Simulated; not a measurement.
# Se2HoCs, RPBE: a self-consistent calculation at fixed positions

Program: an electronic-structure code (development build), plane waves with its own PAW datasets. The cell is a known structure type with other elements put in, at an estimated volume. It was generated, and needn't be a real material.

## Input

Lengths are in Å, energies in eV and positions fractional. Keys for the starting density, mixing and convergence are left out.

```yaml
crystal:
  lattice:
    - [2.126963, 3.684007, 0.0]
    - [-2.126963, 3.684007, 0.0]
    - [-2.126963, 1.227999, 8.010212]
  atoms:
    - { symbol: Se, position: [0.23239, 0.53522, 0.69717] }
    - { symbol: Se, position: [0.76761, 0.46478, 0.30283] }
    - { symbol: Ho, position: [0.5, 0.0, 0.5] }
    - { symbol: Cs, position: [0.0, 0.0, 0.0] }
kpoints:
  mp_grid: { grid: [5, 5, 3], shift: [0.0, 0.5, 0.5] }
magnetization:
  spin_polarized: false
scf:
  occupations: { method: fermi_dirac }
  lower_state_search: "off"
hamiltonian:
  pseudopotentials: { kind: paw }
  xc: rpbe
basis:
  ecutwfc: 420
```

## Result

- Free energy: -27965.0788 eV per cell, -6991.2697 eV per atom (its zero depends on the PAW datasets)
- Energy extrapolated to zero smearing: -27964.7272 eV per cell
- Valence electrons: 62
- k-points at the start of the run: 24
- Spin: not polarised

Electrons near each atom are the smooth valence density's integral over a sphere (radii in Å: Se 1.40, Ho 1.40, Cs 1.40). The spheres may overlap, only waves up to 11 Å⁻¹ are summed, and the values aren't ionic charges.

| Atom | Electrons |
|---|---|
| Se 1 | 15.09 |
| Se 2 | 15.09 |
| Ho 3 | 18.82 |
| Cs 4 | 6.71 |

Long-wave Fourier components of the smooth valence density, as the integral over the cell of the density times exp(-iG·r), in electrons:

| h k l | d, Å | Re | Im |
|---|---|---|---|
| 0 0 1 | 8.010 | -21.8 | 0.00 |
| 0 0 2 | 4.005 | 0.33 | 0.00 |
| 1 1 0 | 3.642 | -8.25 | 0.00 |
| 0 1 1 | 3.642 | -8.25 | 0.00 |
| 1 0 0 | 3.642 | -8.25 | 0.00 |
| 1 1 1 | 3.522 | -4.62 | 0.00 |
| 0 1 0 | 3.522 | -4.62 | 0.00 |
| 1 0 -1 | 3.522 | -4.62 | 0.00 |
| 1 1 -1 | 3.140 | 37.6 | 0.00 |
| 0 1 2 | 3.140 | 37.6 | 0.00 |
| 1 0 1 | 3.140 | 37.6 | 0.00 |
| 0 1 -1 | 2.924 | 0.81 | 0.00 |
| 1 1 2 | 2.924 | 0.81 | 0.00 |
| 1 0 -2 | 2.924 | 0.81 | 0.00 |

This state isn't known to be the ground state. Spin polarisation was switched off, and a magnetic state may lie much lower.
